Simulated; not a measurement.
# Yb4Ge8Li4, PBE: a self-consistent calculation at fixed positions

Program: an electronic-structure code (development build), plane waves with its own PAW datasets. The cell is strained, with displaced atoms. It was generated, and needn't be a real material.

## Input

Lengths are in Å, energies in eV and positions fractional. Keys for the starting density, mixing and convergence are left out.

```yaml
crystal:
  lattice:
    - [8.016448, 0.02499, 0.026945]
    - [0.012221, 3.887222, -0.03858]
    - [0.035719, -0.104579, 10.7899]
  atoms:
    - { symbol: Yb, position: [0.08965, 0.195036, 0.367979] }
    - { symbol: Yb, position: [0.352145, 0.774411, 0.868704] }
    - { symbol: Yb, position: [0.63565, 0.231517, 0.111681] }
    - { symbol: Yb, position: [0.908745, 0.711677, 0.656409] }
    - { symbol: Ge, position: [0.140557, 0.206801, 0.655605] }
    - { symbol: Ge, position: [0.335637, 0.721165, 0.211744] }
    - { symbol: Ge, position: [0.659074, 0.264872, 0.823473] }
    - { symbol: Ge, position: [0.878768, 0.736676, 0.333216] }
    - { symbol: Ge, position: [0.210447, 0.309816, 0.052215] }
    - { symbol: Ge, position: [0.276504, 0.697359, 0.563212] }
    - { symbol: Ge, position: [0.728867, 0.212191, 0.394614] }
    - { symbol: Ge, position: [0.778195, 0.78663, 0.937078] }
    - { symbol: Li, position: [0.528995, 0.208757, 0.640911] }
    - { symbol: Li, position: [0.971351, 0.702582, 0.113279] }
    - { symbol: Li, position: [0.04072, 0.374995, 0.87623] }
    - { symbol: Li, position: [0.498063, 0.744741, 0.37135] }
kpoints:
  mp_grid: { grid: [3, 5, 2], shift: [0.5, 0.0, 0.0] }
magnetization:
  spin_polarized: false
scf:
  occupations: { method: fermi_dirac }
  lower_state_search: "off"
hamiltonian:
  pseudopotentials: { kind: paw }
  xc: pbe
basis:
  ecutwfc: 420
```

## Result

- Free energy: -90363.5371 eV per cell, -5647.7211 eV per atom (its zero depends on the PAW datasets)
- Energy extrapolated to zero smearing: -90363.3127 eV per cell
- Valence electrons: 220
- k-points at the start of the run: 16
- Spin: not polarised

Electrons near each atom are the smooth valence density's integral over a sphere (radii in Å: Yb 1.40, Ge 1.40, Li 1.40). The spheres may overlap, only waves up to 11 Å⁻¹ are summed, and the values aren't ionic charges.

| Atom | Electrons |
|---|---|
| Yb 1 | 22.20 |
| Yb 2 | 21.98 |
| Yb 3 | 22.03 |
| Yb 4 | 22.11 |
| Ge 5 | 13.25 |
| Ge 6 | 12.87 |
| Ge 7 | 13.07 |
| Ge 8 | 13.35 |
| Ge 9 | 12.93 |
| Ge 10 | 13.00 |
| Ge 11 | 13.11 |
| Ge 12 | 13.08 |
| Li 13 | 2.78 |
| Li 14 | 2.93 |
| Li 15 | 2.93 |
| Li 16 | 2.95 |

Long-wave Fourier components of the smooth valence density, as its integral over the cell times exp(-iG·r), in electrons:

| h k l | d, Å | Re | Im |
|---|---|---|---|
| 0 0 1 | 10.788 | 2.41 | 0.74 |
| 1 0 0 | 8.016 | 15.2 | -1.70 |
| 1 0 1 | 6.455 | -35.8 | 6.65 |
| 1 0 -1 | 6.414 | -45.1 | 6.10 |
| 0 0 2 | 5.394 | -7.31 | 9.61 |
| 1 0 2 | 4.489 | -14.0 | -3.31 |
| 1 0 -2 | 4.461 | 5.79 | -3.31 |
| 2 0 0 | 4.008 | -36.6 | -2.38 |
| 0 1 0 | 3.887 | 1.72 | 1.43 |
| 2 0 1 | 3.765 | -37.2 | -5.25 |
| 2 0 -1 | 3.749 | 1.10 | -2.34 |
| 0 1 -1 | 3.680 | 24.1 | 1.93 |
| 0 1 1 | 3.634 | -28.7 | -6.46 |
| 0 0 3 | 3.596 | 23.6 | -3.24 |

This state isn't known to be the ground state.
